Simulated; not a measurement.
# Ag2Be4, r2SCAN: a self-consistent calculation at fixed positions

Program: an electronic-structure code (development build), plane waves with its own PAW datasets. The cell matches entry 1509229 of the Crystallography Open Database, at 1.029 times its volume per atom.

## Input

Lengths are in Å, energies in eV and positions fractional. Keys for the starting density, mixing and convergence are left out.

```yaml
crystal:
  lattice:
    - [0.0, 3.18010351, 3.18010351]
    - [3.18010351, 0.0, 3.18010351]
    - [3.18010351, 3.18010351, 0.0]
  atoms:
    - { symbol: Ag, position: [0.0, 0.0, 0.0] }
    - { symbol: Ag, position: [0.25, 0.25, 0.25] }
    - { symbol: Be, position: [0.625, 0.625, 0.625] }
    - { symbol: Be, position: [0.125, 0.625, 0.625] }
    - { symbol: Be, position: [0.625, 0.625, 0.125] }
    - { symbol: Be, position: [0.625, 0.125, 0.625] }
kpoints:
  mp_grid: { grid: [5, 5, 5], shift: [0.0, 0.0, 0.0] }
magnetization:
  spin_polarized: false
scf:
  occupations: { method: gaussian, width: 0.087 }
  lower_state_search: "off"
hamiltonian:
  pseudopotentials: { kind: paw }
  xc: r2scan
basis:
  ecutwfc: 500
```

## Result

- Free energy: -15580.9969 eV per cell, -2596.8328 eV per atom (its zero depends on the PAW datasets)
- Energy extrapolated to zero smearing: -15580.9914 eV per cell
- Valence electrons: 46
- k-points at the start of the run: 10
- Spin: not polarised

Electrons near each atom are the smooth valence density's integral over a sphere (radii in Å: Ag 1.40, Be 1.31). The spheres may overlap, only waves up to 11 Å⁻¹ are summed, and the values aren't ionic charges.

| Atom | Electrons |
|---|---|
| Ag 1 | 18.35 |
| Ag 2 | 18.35 |
| Be 3 | 2.14 |
| Be 4 | 2.14 |
| Be 5 | 2.14 |
| Be 6 | 2.14 |

Long-wave Fourier components of the smooth valence density, as its integral over the cell times exp(-iG·r), in electrons:

| h k l | d, Å | Re | Im |
|---|---|---|---|
| 0 0 1 | 3.672 | 13.0 | -13.0 |
| 0 1 0 | 3.672 | 13.0 | -13.0 |
| 1 0 0 | 3.672 | 13.0 | -13.0 |
| 1 1 1 | 3.672 | 13.0 | 13.0 |
| 0 1 -1 | 2.249 | 19.4 | 0.00 |
| 1 0 -1 | 2.249 | 19.4 | 0.00 |
| 1 1 2 | 2.249 | 19.4 | 0.00 |
| 1 -1 0 | 2.249 | 19.4 | 0.00 |
| 1 2 1 | 2.249 | 19.4 | 0.00 |
| 2 1 1 | 2.249 | 19.4 | 0.00 |
| 1 1 -1 | 1.918 | 7.79 | -7.79 |
| 1 2 0 | 1.918 | 7.79 | 7.79 |
| 2 1 0 | 1.918 | 7.79 | 7.79 |
| 2 2 1 | 1.918 | 7.79 | -7.79 |

This state isn't known to be the ground state.
